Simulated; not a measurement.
# N2Si2Ce, a composed functional: a self-consistent calculation at fixed positions

Program: an electronic-structure code (development build), plane waves with its own PAW datasets. The cell is a known structure type with other elements put in, then strained and with its atoms displaced. It was generated, and needn't be a real material.

## Input

Lengths are in Å, energies in eV and positions fractional. Keys for the starting density, mixing and convergence are left out.

```yaml
crystal:
  lattice:
    - [-0.028174, 3.869849, 0.000455]
    - [4.040311, -0.028174, -0.062117]
    - [2.078754, 1.920306, -4.674292]
  atoms:
    - { symbol: "N", position: [0.756474, 0.252743, 0.515314] }
    - { symbol: "N", position: [0.262047, 0.764842, 0.484479] }
    - { symbol: Si, position: [0.368561, 0.384492, 0.257471] }
    - { symbol: Si, position: [0.622122, 0.618973, 0.749857] }
    - { symbol: Ce, position: [0.998827, 0.02576, 0.991463] }
kpoints:
  mp_grid: { grid: [5, 5, 4], shift: [0.5, 0.0, 0.0] }
magnetization:
  spin_polarized: false
scf:
  occupations: { method: fermi_dirac }
  lower_state_search: "off"
hamiltonian:
  pseudopotentials: { kind: paw }
  xc: { exchange: { pbe: 0.85, rpbe: 0.15 }, correlation: lyp }
basis:
  ecutwfc: 420
```

## Result

- Free energy: -8612.5581 eV per cell, -1722.5116 eV per atom (its zero depends on the PAW datasets)
- Energy extrapolated to zero smearing: -8612.4574 eV per cell
- Valence electrons: 30
- k-points at the start of the run: 51
- Spin: not polarised

Electrons near each atom are the smooth valence density's integral over a sphere (radii in Å: N 1.02, Si 1.40, Ce 1.40). The spheres may overlap, only waves up to 11 Å⁻¹ are summed, and the values aren't ionic charges.

| Atom | Electrons |
|---|---|
| N 1 | 4.63 |
| N 2 | 4.63 |
| Si 3 | 3.38 |
| Si 4 | 3.40 |
| Ce 5 | 9.42 |

Long-wave Fourier components of the smooth valence density, as its integral over the cell times exp(-iG·r), in electrons:

| h k l | d, Å | Re | Im |
|---|---|---|---|
| 0 0 1 | 4.642 | -0.74 | 0.43 |
| 0 1 1 | 3.746 | 4.37 | -0.65 |
| 0 1 0 | 3.662 | 3.76 | -0.99 |
| 1 0 1 | 3.572 | 3.02 | 0.39 |
| 1 0 0 | 3.572 | 3.50 | 0.00 |
| 1 -1 0 | 2.814 | -0.78 | 0.77 |
| 1 1 1 | 2.774 | -0.82 | 0.33 |
| 0 1 2 | 2.494 | 2.94 | -0.18 |
| 1 -1 -1 | 2.430 | 8.48 | 0.32 |
| 0 1 -1 | 2.420 | 2.49 | -0.58 |
| 1 0 2 | 2.417 | 4.36 | 0.26 |
| 1 0 -1 | 2.417 | 4.03 | -0.16 |
| 1 1 2 | 2.404 | 8.24 | -0.73 |
| 1 -1 1 | 2.384 | 8.26 | 0.61 |

This state isn't known to be the ground state.
